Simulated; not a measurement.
# La2Te2, PBE: a self-consistent calculation at fixed positions

Program: an electronic-structure code (development build), plane waves with its own PAW datasets. The cell is strained, with displaced atoms. It was generated, and needn't be a real material.

## Input

Lengths are in Å, energies in eV and positions fractional. Keys for the starting density, mixing and convergence are left out.

```yaml
crystal:
  lattice:
    - [-3.188248, -0.049156, 3.100314]
    - [3.313749, 0.03362, 3.225816]
    - [0.082776, 6.270426, -0.015536]
  atoms:
    - { symbol: La, position: [0.033502, 0.041198, 0.029239] }
    - { symbol: La, position: [0.516593, 0.489951, 0.50302] }
    - { symbol: Te, position: [0.959621, 0.985653, 0.44308] }
    - { symbol: Te, position: [0.497104, 0.524048, 0.007832] }
kpoints:
  mp_grid: { grid: [4, 4, 3], shift: [0.5, 0.0, 0.5] }
magnetization:
  spin_polarized: false
scf:
  occupations: { method: fermi_dirac }
  lower_state_search: "off"
hamiltonian:
  pseudopotentials: { kind: paw }
  xc: pbe
basis:
  ecutwfc: 420
```

## Result

- Free energy: -26464.9265 eV per cell, -6616.2316 eV per atom (its zero depends on the PAW datasets)
- Energy extrapolated to zero smearing: -26464.8777 eV per cell
- Valence electrons: 54
- k-points at the start of the run: 24
- Spin: not polarised

Electrons near each atom are the smooth valence density's integral over a sphere (radii in Å: La 1.40, Te 1.40). The spheres may overlap, only waves up to 11 Å⁻¹ are summed, and the values aren't ionic charges.

| Atom | Electrons |
|---|---|
| La 1 | 8.38 |
| La 2 | 8.26 |
| Te 3 | 14.40 |
| Te 4 | 14.30 |

Long-wave Fourier components of the smooth valence density, as its integral over the cell times exp(-iG·r), in electrons:

| h k l | d, Å | Re | Im |
|---|---|---|---|
| 0 0 1 | 6.269 | 0.74 | -6.98 |
| 0 1 0 | 4.622 | -0.10 | 0.81 |
| 1 0 0 | 4.445 | -0.48 | 2.17 |
| 0 1 1 | 3.746 | -10.5 | -4.77 |
| 0 1 -1 | 3.695 | -10.9 | 4.10 |
| 1 0 -1 | 3.664 | -11.2 | -0.21 |
| 1 0 1 | 3.589 | -9.71 | -8.60 |
| 1 -1 0 | 3.248 | 28.9 | 2.80 |
| 1 1 0 | 3.161 | 27.2 | -0.14 |
| 0 0 2 | 3.134 | 25.3 | 3.74 |
| 1 -1 -1 | 2.915 | -0.07 | 5.26 |
| 1 -1 1 | 2.854 | 1.17 | -3.29 |
| 1 1 -1 | 2.829 | -0.15 | -1.47 |
| 1 1 1 | 2.816 | 1.23 | -9.34 |

This state isn't known to be the ground state.
